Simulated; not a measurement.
# Tl6Cl2O2, ωPBEh: a self-consistent calculation at fixed positions

Program: an electronic-structure code (development build), plane waves with its own PAW datasets. The cell is a known structure type with other elements put in, at an estimated volume. It was generated, and needn't be a real material.

## Input

Lengths are in Å, energies in eV and positions fractional. Keys for the starting density, mixing and convergence are left out.

```yaml
crystal:
  lattice:
    - [3.412844, 5.911218, 0.0]
    - [-3.412844, 5.911218, 0.0]
    - [0.0, 0.0, 6.074224]
  atoms:
    - { symbol: Tl, position: [0.16078, 0.16078, 0.25] }
    - { symbol: Tl, position: [0.83922, 0.32156, 0.75] }
    - { symbol: Tl, position: [0.67844, 0.16078, 0.25] }
    - { symbol: Tl, position: [0.83922, 0.83922, 0.75] }
    - { symbol: Tl, position: [0.16078, 0.67844, 0.25] }
    - { symbol: Tl, position: [0.32156, 0.83922, 0.75] }
    - { symbol: Cl, position: [0.66667, 0.66666, 0.25] }
    - { symbol: Cl, position: [0.33333, 0.33334, 0.75] }
    - { symbol: O, position: [0.0, 0.0, 0.0] }
    - { symbol: O, position: [0.0, 0.0, 0.5] }
kpoints:
  mp_grid: { grid: [2, 2, 2], shift: [0, 0, 0] }
magnetization:
  spin_polarized: false
scf:
  occupations: { method: fermi_dirac }
hamiltonian:
  pseudopotentials: { kind: paw }
  xc: wpbeh
basis:
  ecutwfc: 420
```

## Result

The hybrid ran on the mesh above. Its free energy and density were then corrected to a 3×3×3 mesh, by adding the change that a PBE run showed between the two meshes.

- Free energy: -71911.8353 eV per cell, -7191.1835 eV per atom (its zero depends on the PAW datasets)
- Valence electrons: 104
- k-points at the start of the run: 4
- Spin: not polarised

Electrons near each atom are the smooth valence density's integral over a sphere (radii in Å: Tl 1.40, Cl 1.28, O 0.95). The spheres may overlap, only waves up to 11 Å⁻¹ are summed, and the values aren't ionic charges.

| Atom | Electrons |
|---|---|
| Tl 1 | 11.22 |
| Tl 2 | 11.22 |
| Tl 3 | 11.22 |
| Tl 4 | 11.22 |
| Tl 5 | 11.22 |
| Tl 6 | 11.22 |
| Cl 7 | 6.16 |
| Cl 8 | 6.16 |
| O 9 | 5.64 |
| O 10 | 5.64 |

Long-wave Fourier components of the smooth valence density, as its integral over the cell times exp(-iG·r), in electrons:

| h k l | d, Å | Re | Im |
|---|---|---|---|
| 0 1 0 | 5.911 | 18.7 | 0.00 |
| 1 1 0 | 5.911 | 18.7 | 0.00 |
| 1 0 0 | 5.911 | 18.7 | 0.00 |
| 1 1 1 | 4.236 | 5.96 | 0.00 |
| 1 1 -1 | 4.236 | -5.96 | 0.00 |
| 0 1 1 | 4.236 | -5.96 | 0.00 |
| 0 1 -1 | 4.236 | 5.96 | 0.00 |
| 1 0 1 | 4.236 | -5.96 | 0.00 |
| 1 0 -1 | 4.236 | 5.96 | 0.00 |
| 1 2 0 | 3.413 | 2.87 | 0.00 |
| 1 -1 0 | 3.413 | 2.87 | 0.00 |
| 2 1 0 | 3.413 | 2.87 | 0.00 |
| 0 0 2 | 3.037 | -40.2 | 0.00 |
| 0 2 0 | 2.956 | -14.8 | 0.00 |

This state isn't known to be the ground state.
